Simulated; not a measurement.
# AgLi2Pb, r2SCAN: a self-consistent calculation at fixed positions

Program: an electronic-structure code (development build), plane waves with its own PAW datasets. The cell matches entry 1509444 of the Crystallography Open Database, at 0.979 times its volume per atom.

## Input

Lengths are in Å, energies in eV and positions fractional. Keys for the starting density, mixing and convergence are left out.

```yaml
crystal:
  lattice:
    - [0.0, 3.315182, 3.315182]
    - [3.315182, 0.0, 3.315182]
    - [3.315182, 3.315182, 0.0]
  atoms:
    - { symbol: Ag, position: [0.75, 0.75, 0.75] }
    - { symbol: Li, position: [0.25, 0.25, 0.25] }
    - { symbol: Pb, position: [0.0, 0.0, 0.0] }
    - { symbol: Li, position: [0.5, 0.5, 0.5] }
kpoints:
  mp_grid: { grid: [5, 5, 5], shift: [0.0, 0.0, 0.0] }
magnetization:
  spin_polarized: false
scf:
  occupations: { method: fermi_dirac }
  lower_state_search: "off"
hamiltonian:
  pseudopotentials: { kind: paw }
  xc: r2scan
basis:
  ecutwfc: 500
```

## Result

- Free energy: -19936.3219 eV per cell, -4984.0805 eV per atom (its zero depends on the PAW datasets)
- Energy extrapolated to zero smearing: -19936.3062 eV per cell
- Valence electrons: 39
- k-points at the start of the run: 10
- Spin: not polarised

Electrons near each atom are the smooth valence density's integral over a sphere (radii in Å: Ag 1.40, Li 1.40, Pb 1.40). The spheres may overlap, only waves up to 11 Å⁻¹ are summed, and the values aren't ionic charges.

| Atom | Electrons |
|---|---|
| Ag 1 | 18.12 |
| Li 2 | 2.67 |
| Pb 3 | 12.17 |
| Li 4 | 2.60 |

Long-wave Fourier components of the smooth valence density, as the integral over the cell of the density times exp(-iG·r), in electrons:

| h k l | d, Å | Re | Im |
|---|---|---|---|
| 0 1 0 | 3.828 | 7.24 | 12.6 |
| 1 0 0 | 3.828 | 7.24 | 12.6 |
| 0 0 1 | 3.828 | 7.24 | 12.6 |
| 1 1 1 | 3.828 | 7.24 | -12.6 |
| 1 1 0 | 3.315 | -5.24 | 0.00 |
| 0 1 1 | 3.315 | -5.24 | 0.00 |
| 1 0 1 | 3.315 | -5.24 | 0.00 |
| 1 -1 0 | 2.344 | 18.8 | 0.00 |
| 0 1 -1 | 2.344 | 18.8 | 0.00 |
| 1 0 -1 | 2.344 | 18.8 | 0.00 |
| 1 2 1 | 2.344 | 18.8 | 0.00 |
| 2 1 1 | 2.344 | 18.8 | 0.00 |
| 1 1 2 | 2.344 | 18.8 | 0.00 |
| 0 2 1 | 1.999 | 2.74 | -6.84 |

This state isn't known to be the ground state.
